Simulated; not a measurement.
# Tl3Y3Mg3, PBE: a self-consistent calculation at fixed positions

Program: an electronic-structure code (development build), plane waves with its own PAW datasets. The cell is strained, with displaced atoms. It was generated, and needn't be a real material.

## Input

Lengths are in Å, energies in eV and positions fractional. Keys for the starting density, mixing and convergence are left out.

```yaml
crystal:
  lattice:
    - [3.663737, 6.545908, 0.166881]
    - [-3.726759, 6.582293, 0.096398]
    - [0.043187, 0.093137, 4.600379]
  atoms:
    - { symbol: Tl, position: [0.349017, 0.335815, 0.52004] }
    - { symbol: Tl, position: [0.663243, 0.64324, 0.528073] }
    - { symbol: "Y", position: [0.585264, 0.428953, 0.036228] }
    - { symbol: "Y", position: [0.456311, 0.974716, 0.954775] }
    - { symbol: "Y", position: [0.977751, 0.576547, 0.977396] }
    - { symbol: Tl, position: [0.006578, 0.994805, 0.043336] }
    - { symbol: Mg, position: [0.233398, 0.743412, 0.508829] }
    - { symbol: Mg, position: [0.751067, 0.015573, 0.526698] }
    - { symbol: Mg, position: [0.986117, 0.268309, 0.484086] }
kpoints:
  mp_grid: { grid: [3, 3, 4], shift: [0.5, 0.0, 0.0] }
magnetization:
  spin_polarized: false
scf:
  occupations: { method: gaussian, width: 0.0898 }
  lower_state_search: "off"
hamiltonian:
  pseudopotentials: { kind: paw }
  xc: pbe
basis:
  ecutwfc: 420
```

## Result

- Free energy: -51651.8297 eV per cell, -5739.0922 eV per atom (its zero depends on the PAW datasets)
- Energy extrapolated to zero smearing: -51651.8259 eV per cell
- Valence electrons: 102
- k-points at the start of the run: 19
- Spin: not polarised

Electrons near each atom are the smooth valence density's integral over a sphere (radii in Å: Tl 1.40, Y 1.40, Mg 1.40). The spheres may overlap, only waves up to 11 Å⁻¹ are summed, and the values aren't ionic charges.

| Atom | Electrons |
|---|---|
| Tl 1 | 11.54 |
| Tl 2 | 11.63 |
| Y 3 | 8.87 |
| Y 4 | 8.84 |
| Y 5 | 8.83 |
| Tl 6 | 11.48 |
| Mg 7 | 9.01 |
| Mg 8 | 9.03 |
| Mg 9 | 9.03 |

Long-wave Fourier components of the smooth valence density, as the integral over the cell of the density times exp(-iG·r), in electrons:

| h k l | d, Å | Re | Im |
|---|---|---|---|
| 1 1 0 | 6.560 | 4.73 | -0.63 |
| 0 1 0 | 6.467 | -1.25 | 0.39 |
| 1 0 0 | 6.410 | 1.30 | 4.27 |
| 0 0 1 | 4.597 | -12.5 | 2.87 |
| 1 1 1 | 3.838 | -0.48 | -8.94 |
| 1 0 1 | 3.802 | 3.74 | -2.80 |
| 1 2 0 | 3.781 | 10.6 | 7.46 |
| 0 1 1 | 3.752 | 3.46 | 2.80 |
| 2 1 0 | 3.747 | 13.3 | -5.71 |
| 0 1 -1 | 3.741 | 8.68 | 2.93 |
| 1 1 -1 | 3.695 | 2.19 | 4.61 |
| 1 -1 0 | 3.695 | 7.24 | 2.57 |
| 1 0 -1 | 3.673 | 3.91 | 5.11 |
| 2 2 0 | 3.280 | 2.85 | 3.07 |

This state isn't known to be the ground state.
